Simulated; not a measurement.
# LuGe3, r2SCAN: a self-consistent calculation at fixed positions

Program: an electronic-structure code (development build), plane waves with its own PAW datasets. The cell is a known structure type with other elements put in, then strained and with its atoms displaced. It was generated, and needn't be a real material.

## Input

Lengths are in Å, energies in eV and positions fractional. Keys for the starting density, mixing and convergence are left out.

```yaml
crystal:
  lattice:
    - [4.071591, 0.045566, 0.026543]
    - [0.045566, 4.073804, -0.117843]
    - [0.026543, -0.117843, 4.104251]
  atoms:
    - { symbol: Lu, position: [0.034101, 0.897446, 0.046343] }
    - { symbol: Ge, position: [0.013231, 0.496794, 0.523728] }
    - { symbol: Ge, position: [0.436896, 0.992106, 0.510294] }
    - { symbol: Ge, position: [0.502932, 0.437209, 0.97811] }
kpoints:
  mp_grid: { grid: [5, 5, 5], shift: [0.0, 0.0, 0.0] }
magnetization:
  spin_polarized: false
scf:
  occupations: { method: fermi_dirac, width: 0.044 }
  lower_state_search: "off"
hamiltonian:
  pseudopotentials: { kind: paw }
  xc: r2scan
basis:
  ecutwfc: 500
```

## Result

- Free energy: -27652.1712 eV per cell, -6913.0428 eV per atom (its zero depends on the PAW datasets)
- Energy extrapolated to zero smearing: -27652.1671 eV per cell
- Valence electrons: 67
- k-points at the start of the run: 63
- Spin: not polarised

Electrons near each atom are the smooth valence density's integral over a sphere (radii in Å: Lu 1.40, Ge 1.40). The spheres may overlap, only waves up to 11 Å⁻¹ are summed, and the values aren't ionic charges.

| Atom | Electrons |
|---|---|
| Lu 1 | 23.29 |
| Ge 2 | 13.17 |
| Ge 3 | 13.22 |
| Ge 4 | 13.11 |

Long-wave Fourier components of the smooth valence density, as its integral over the cell times exp(-iG·r), in electrons:

| h k l | d, Å | Re | Im |
|---|---|---|---|
| 0 0 1 | 4.099 | 7.99 | -1.85 |
| 1 0 0 | 4.071 | 9.14 | -9.34 |
| 0 1 0 | 4.068 | 5.58 | 8.09 |
| 0 1 -1 | 2.975 | 0.68 | 11.9 |
| 1 1 0 | 2.911 | 6.07 | 7.02 |
| 1 0 1 | 2.909 | 4.99 | -4.05 |
| 1 0 -1 | 2.868 | 6.37 | 6.30 |
| 1 -1 0 | 2.845 | 1.19 | -18.7 |
| 0 1 1 | 2.807 | 7.28 | -0.07 |
| 1 1 -1 | 2.409 | 35.0 | 16.6 |
| 1 -1 1 | 2.394 | 30.2 | -15.5 |
| 1 1 1 | 2.339 | 37.1 | 7.37 |
| 1 -1 -1 | 2.284 | 34.3 | -8.20 |
| 0 0 2 | 2.049 | 32.2 | -8.10 |

This state isn't known to be the ground state.
